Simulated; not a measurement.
# Au4Si4Nd2, PBE: a self-consistent calculation at fixed positions

Program: an electronic-structure code (development build), plane waves with its own PAW datasets. The cell is disordered. It was generated, and needn't be a real material.

## Input

Lengths are in Å, energies in eV and positions fractional. Keys for the starting density, mixing and convergence are left out.

```yaml
crystal:
  lattice:
    - [5.238668, -0.414022, 0.818334]
    - [-1.508281, 7.043085, -0.396551]
    - [-0.467056, -0.379721, 5.199138]
  atoms:
    - { symbol: Au, position: [0.506745, 0.148558, 0.515559] }
    - { symbol: Au, position: [0.963366, 0.319127, 0.307258] }
    - { symbol: Au, position: [0.178109, 0.917114, 0.839045] }
    - { symbol: Au, position: [0.977582, 0.606177, 0.054254] }
    - { symbol: Si, position: [0.562773, 0.855242, 0.989257] }
    - { symbol: Si, position: [0.147516, 0.654637, 0.490571] }
    - { symbol: Si, position: [0.717216, 0.176517, 0.927182] }
    - { symbol: Si, position: [0.054992, 0.156502, 0.642183] }
    - { symbol: Nd, position: [0.7042, 0.794827, 0.469866] }
    - { symbol: Nd, position: [0.42175, 0.44339, 0.936067] }
kpoints:
  mp_grid: { grid: [4, 3, 4], shift: [0.5, 0.5, 0.5] }
magnetization:
  spin_polarized: false
scf:
  occupations: { method: fermi_dirac }
  lower_state_search: "off"
hamiltonian:
  pseudopotentials: { kind: paw }
  xc: pbe
basis:
  ecutwfc: 420
```

## Result

- Free energy: -69798.3424 eV per cell, -6979.8342 eV per atom (its zero depends on the PAW datasets)
- Energy extrapolated to zero smearing: -69797.7940 eV per cell
- Valence electrons: 120
- k-points at the start of the run: 24
- Spin: not polarised

Electrons near each atom are the smooth valence density's integral over a sphere (radii in Å: Au 1.40, Si 1.40, Nd 1.40). The spheres may overlap, only waves up to 11 Å⁻¹ are summed, and the values aren't ionic charges.

| Atom | Electrons |
|---|---|
| Au 1 | 18.08 |
| Au 2 | 18.23 |
| Au 3 | 18.21 |
| Au 4 | 18.14 |
| Si 5 | 3.63 |
| Si 6 | 3.55 |
| Si 7 | 3.80 |
| Si 8 | 3.96 |
| Nd 9 | 11.78 |
| Nd 10 | 11.71 |

Long-wave Fourier components of the smooth valence density, as its integral over the cell times exp(-iG·r), in electrons:

| h k l | d, Å | Re | Im |
|---|---|---|---|
| 0 1 0 | 6.875 | -0.02 | -3.30 |
| 0 0 1 | 5.199 | 2.08 | 0.21 |
| 1 0 0 | 5.085 | 11.2 | -2.10 |
| 1 -1 0 | 4.794 | -16.2 | -15.3 |
| 0 1 -1 | 4.340 | -9.40 | -2.49 |
| 0 1 1 | 3.978 | -27.0 | 34.6 |
| 1 -1 1 | 3.719 | 20.4 | 0.17 |
| 1 0 1 | 3.713 | 32.8 | -28.4 |
| 1 1 0 | 3.624 | -12.8 | 3.28 |
| 1 0 -1 | 3.562 | 0.18 | 0.96 |
| 0 2 0 | 3.437 | -5.90 | 2.67 |
| 1 -1 -1 | 3.357 | -15.7 | -21.8 |
| 1 -2 0 | 3.321 | -9.28 | -22.0 |
| 1 1 -1 | 2.998 | 18.1 | -16.0 |

This state isn't known to be the ground state.
